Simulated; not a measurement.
# Hg2Cs4Se4, r2SCAN: a self-consistent calculation at fixed positions

Program: an electronic-structure code (development build), plane waves with its own PAW datasets. The cell is a slab in vacuum. It was generated, and needn't be a real material.

## Input

Lengths are in Å, energies in eV and positions fractional. Keys for the starting density, mixing and convergence are left out.

```yaml
crystal:
  lattice:
    - [10.391823, 0.0, 0.0]
    - [-0.358204, -9.228922, 0.0]
    - [0.0, 0.0, 20.68999139]
  atoms:
    - { symbol: Hg, position: [0.50385, 0.369187, 0.51237936] }
    - { symbol: Hg, position: [0.984052, 0.999292, 0.41082666] }
    - { symbol: Cs, position: [0.826336, 0.143438, 0.58917334] }
    - { symbol: Cs, position: [0.158417, 0.571844, 0.43443943] }
    - { symbol: Cs, position: [0.649336, 0.786617, 0.49327341] }
    - { symbol: Cs, position: [0.334406, 0.944691, 0.5352685] }
    - { symbol: Se, position: [0.589002, 0.166468, 0.46493505] }
    - { symbol: Se, position: [0.392341, 0.549736, 0.5617349] }
    - { symbol: Se, position: [0.907147, 0.518598, 0.55950553] }
    - { symbol: Se, position: [0.093532, 0.189332, 0.4693986] }
kpoints:
  mp_grid: { grid: [2, 2, 1], shift: [0.0, 0.0, 0.0] }
magnetization:
  spin_polarized: false
scf:
  occupations: { method: fermi_dirac }
  lower_state_search: "off"
hamiltonian:
  pseudopotentials: { kind: paw }
  xc: r2scan
efield:
  axis: 3
  dipole_correction: true
basis:
  ecutwfc: 500
```

## Result

- Free energy: -72316.2761 eV per cell, -7231.6276 eV per atom (its zero depends on the PAW datasets)
- Energy extrapolated to zero smearing: -72316.1119 eV per cell
- Valence electrons: 140
- k-points at the start of the run: 4
- Spin: not polarised

Electrons near each atom are the smooth valence density's integral over a sphere (radii in Å: Hg 1.40, Cs 1.40, Se 1.40). The spheres may overlap, only waves up to 11 Å⁻¹ are summed, and the values aren't ionic charges.

| Atom | Electrons |
|---|---|
| Hg 1 | 18.82 |
| Hg 2 | 18.59 |
| Cs 3 | 6.68 |
| Cs 4 | 6.68 |
| Cs 5 | 6.68 |
| Cs 6 | 6.68 |
| Se 7 | 15.13 |
| Se 8 | 15.13 |
| Se 9 | 14.75 |
| Se 10 | 14.99 |

Long-wave Fourier components of the smooth valence density, as its integral over the cell times exp(-iG·r), in electrons:

| h k l | d, Å | Re | Im |
|---|---|---|---|
| 0 0 1 | 20.690 | -130 | -0.97 |
| 1 0 0 | 10.384 | -0.10 | 0.85 |
| 0 0 2 | 10.345 | 102 | 1.13 |
| 1 0 1 | 9.281 | 0.90 | -11.6 |
| 1 0 -1 | 9.281 | 6.33 | 11.1 |
| 0 1 0 | 9.229 | -4.01 | -27.7 |
| 0 1 1 | 8.428 | 2.31 | 8.25 |
| 0 1 -1 | 8.428 | 8.27 | 45.3 |
| 1 0 2 | 7.329 | -8.48 | 18.2 |
| 1 0 -2 | 7.329 | -16.7 | -20.2 |
| 1 -1 0 | 7.035 | 16.2 | 3.20 |
| 0 0 3 | 6.897 | -66.4 | -0.11 |
| 0 1 2 | 6.887 | -1.72 | 8.30 |
| 0 1 -2 | 6.887 | -14.8 | -57.3 |

This state isn't known to be the ground state.
